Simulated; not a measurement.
# SnCs2I5Ca, PBE: a self-consistent calculation at fixed positions

Program: an electronic-structure code (development build), plane waves with its own PAW datasets. The cell is a crystal's, with a point defect. It was generated, and needn't be a real material.

## Input

Lengths are in Å, energies in eV and positions fractional. Keys for the starting density, mixing and convergence are left out.

```yaml
crystal:
  lattice:
    - [0.007442, 5.605788, 5.696931]
    - [5.807547, -0.159354, 5.863727]
    - [5.685845, 5.650882, -0.037652]
  atoms:
    - { symbol: Sn, position: [0.973816, 0.011563, 0.010556] }
    - { symbol: Cs, position: [0.220599, 0.302239, 0.224788] }
    - { symbol: Cs, position: [0.801147, 0.74453, 0.735526] }
    - { symbol: I, position: [0.72064, 0.261909, 0.233045] }
    - { symbol: I, position: [0.270476, 0.711577, 0.214299] }
    - { symbol: Ca, position: [0.209668, 0.785777, 0.767481] }
    - { symbol: I, position: [0.805138, 0.261567, 0.738379] }
    - { symbol: I, position: [0.25248, 0.202443, 0.800306] }
    - { symbol: I, position: [0.739746, 0.749058, 0.289056] }
kpoints:
  mp_grid: { grid: [3, 3, 3], shift: [0.0, 0.5, 0.0] }
magnetization:
  spin_polarized: false
scf:
  occupations: { method: gaussian, width: 0.0186 }
  lower_state_search: "off"
hamiltonian:
  pseudopotentials: { kind: paw }
  xc: pbe
basis:
  ecutwfc: 420
```

## Result

- Free energy: -56752.2496 eV per cell, -6305.8055 eV per atom (its zero depends on the PAW datasets)
- Energy extrapolated to zero smearing: -56752.2493 eV per cell
- Valence electrons: 127
- k-points at the start of the run: 14
- Spin: not polarised

Electrons near each atom are the smooth valence density's integral over a sphere (radii in Å: Sn 1.40, Cs 1.40, I 1.40, Ca 1.40). The spheres may overlap, only waves up to 11 Å⁻¹ are summed, and the values aren't ionic charges.

| Atom | Electrons |
|---|---|
| Sn 1 | 12.52 |
| Cs 2 | 6.69 |
| Cs 3 | 6.68 |
| I 4 | 15.14 |
| I 5 | 15.14 |
| Ca 6 | 8.43 |
| I 7 | 15.21 |
| I 8 | 15.16 |
| I 9 | 15.12 |

Long-wave Fourier components of the smooth valence density, as its integral over the cell times exp(-iG·r), in electrons:

| h k l | d, Å | Re | Im |
|---|---|---|---|
| 0 1 0 | 6.811 | 10.1 | -7.14 |
| 0 0 1 | 6.622 | 18.5 | -7.50 |
| 1 1 1 | 6.564 | 26.9 | -6.22 |
| 1 0 0 | 6.555 | 16.7 | 7.64 |
| 1 1 0 | 5.795 | 20.9 | -3.74 |
| 0 1 1 | 5.741 | 33.3 | 3.84 |
| 1 0 1 | 5.705 | 20.9 | 0.90 |
| 0 1 -1 | 4.139 | -9.37 | -14.5 |
| 1 2 1 | 4.124 | -2.21 | -1.67 |
| 1 -1 0 | 4.086 | 0.82 | 1.40 |
| 1 0 -1 | 4.035 | -0.74 | -20.0 |
| 1 1 2 | 4.008 | 1.25 | -15.3 |
| 2 1 1 | 3.996 | -10.1 | 13.8 |
| 1 2 0 | 3.549 | -3.18 | -6.59 |

This state isn't known to be the ground state.
